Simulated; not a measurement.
# MnSb2O5, a composed functional: a self-consistent calculation at fixed positions

Program: an electronic-structure code (development build), plane waves with its own PAW datasets. The cell is a crystal's, with a point defect. It was generated, and needn't be a real material.

## Input

Lengths are in Å, energies in eV and positions fractional. Keys for the starting density, mixing and convergence are left out.

```yaml
crystal:
  lattice:
    - [5.135466, 0.005644, -0.028234]
    - [-2.56284, 4.438556, 0.005795]
    - [-0.025285, -0.008606, 4.571622]
  atoms:
    - { symbol: Mn, position: [0.999126, 0.001914, 0.007675] }
    - { symbol: Sb, position: [0.333013, 0.672768, 0.497752] }
    - { symbol: Sb, position: [0.668625, 0.332511, 0.496928] }
    - { symbol: O, position: [0.357162, 8.0e-06, 0.262287] }
    - { symbol: O, position: [0.994336, 0.353987, 0.249661] }
    - { symbol: O, position: [0.002412, 0.644464, 0.726186] }
    - { symbol: O, position: [0.638614, 0.001368, 0.729574] }
    - { symbol: O, position: [0.36267, 0.35692, 0.740579] }
kpoints:
  mp_grid: { grid: [4, 4, 4], shift: [0.5, 0.0, 0.5] }
magnetization:
  spin_polarized: false
scf:
  occupations: { method: fermi_dirac }
  lower_state_search: "off"
hamiltonian:
  pseudopotentials: { kind: paw }
  xc:
    exchange: { pbe: { weight: 1.0, kappa: 0.571, mu: 0.2572 } }
    correlation: pbe
basis:
  ecutwfc: 420
```

## Result

- Free energy: -19759.0199 eV per cell, -2469.8775 eV per atom (its zero depends on the PAW datasets)
- Energy extrapolated to zero smearing: -19758.8771 eV per cell
- Valence electrons: 75
- k-points at the start of the run: 32
- Spin: not polarised

Electrons near each atom are the smooth valence density's integral over a sphere (radii in Å: Mn 1.40, Sb 1.40, O 0.95). The spheres may overlap, only waves up to 11 Å⁻¹ are summed, and the values aren't ionic charges.

| Atom | Electrons |
|---|---|
| Mn 1 | 14.05 |
| Sb 2 | 13.96 |
| Sb 3 | 13.99 |
| O 4 | 5.79 |
| O 5 | 5.74 |
| O 6 | 5.79 |
| O 7 | 5.81 |
| O 8 | 5.72 |

Long-wave Fourier components of the smooth valence density, as its integral over the cell times exp(-iG·r), in electrons:

| h k l | d, Å | Re | Im |
|---|---|---|---|
| 0 0 1 | 4.571 | -12.4 | 4.18 |
| 1 0 0 | 4.450 | 1.67 | -3.87 |
| 1 -1 0 | 4.442 | -7.43 | -0.26 |
| 0 1 0 | 4.441 | 2.34 | -4.18 |
| 1 0 -1 | 3.207 | 23.2 | 3.45 |
| 1 -1 -1 | 3.198 | 20.7 | -3.54 |
| 0 1 -1 | 3.192 | 22.8 | 2.54 |
| 0 1 1 | 3.180 | 15.4 | -3.86 |
| 1 -1 1 | 3.173 | 21.0 | 4.88 |
| 1 0 1 | 3.171 | 16.5 | -3.41 |
| 2 -1 0 | 2.568 | 15.2 | -2.81 |
| 1 1 0 | 2.567 | 14.1 | 3.28 |
| 1 -2 0 | 2.563 | 15.3 | 3.85 |
| 0 0 2 | 2.286 | 5.01 | -2.12 |

This state isn't known to be the ground state.
